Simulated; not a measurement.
# AlH3, LC-ωPBE: a self-consistent calculation at fixed positions

Program: an electronic-structure code (development build), plane waves with its own PAW datasets. The system is an isolated atom, molecule or cluster in a periodic box.

## Input

Lengths are in Å, energies in eV and positions fractional. Keys for the starting density, mixing and convergence are left out.

```yaml
crystal:
  lattice:
    - [10.765786, 0.0, 0.0]
    - [0.0, 9.757915, 0.0]
    - [0.0, 0.0, 10.332825]
  atoms:
    - { symbol: Al, position: [0.484606746, 0.478528708, 0.505723359] }
    - { symbol: H, position: [0.46005126, 0.573181391, 0.403070754] }
    - { symbol: H, position: [0.613139305, 0.426818609, 0.53289626] }
    - { symbol: H, position: [0.386860695, 0.436459493, 0.596929246] }
kpoints:
  mp_grid: { grid: [1, 1, 1], shift: [0, 0, 0] }
magnetization:
  spin_polarized: false
scf:
  occupations: { method: fermi_dirac }
hamiltonian:
  pseudopotentials: { kind: paw }
  xc: lc_wpbe
basis:
  ecutwfc: 420
```

## Result

- Free energy: -585.2539 eV per cell, -146.3135 eV per atom (its zero depends on the PAW datasets)
- Valence electrons: 6
- k-points at the start of the run: 1
- Spin: not polarised

Electrons near each atom are the smooth valence density's integral over a sphere (radii in Å: Al 1.40, H 0.66). The spheres may overlap, only waves up to 11 Å⁻¹ are summed, and the values aren't ionic charges.

| Atom | Electrons |
|---|---|
| Al 1 | 2.65 |
| H 2 | 0.76 |
| H 3 | 0.73 |
| H 4 | 0.74 |

Long-wave Fourier components of the smooth valence density, as its integral over the cell times exp(-iG·r), in electrons:

| h k l | d, Å | Re | Im |
|---|---|---|---|
| 1 0 0 | 10.766 | -4.96 | -0.49 |
| 0 0 1 | 10.333 | -5.13 | 0.33 |
| 0 1 0 | 9.758 | -5.21 | -0.73 |
| 1 0 1 | 7.455 | 4.38 | 0.17 |
| 1 0 -1 | 7.455 | 4.10 | 0.40 |
| 1 1 0 | 7.230 | 4.48 | 0.91 |
| 1 -1 0 | 7.230 | 4.14 | -0.03 |
| 0 1 1 | 7.094 | 5.19 | 0.39 |
| 0 1 -1 | 7.094 | 3.73 | 0.96 |
| 1 1 1 | 5.924 | -4.61 | -0.79 |
| 1 1 -1 | 5.924 | -3.13 | -0.64 |
| 1 -1 1 | 5.924 | -3.02 | 0.46 |
| 1 -1 -1 | 5.924 | -3.99 | -0.09 |
| 2 0 0 | 5.383 | 2.60 | 0.77 |

This state isn't known to be the ground state.
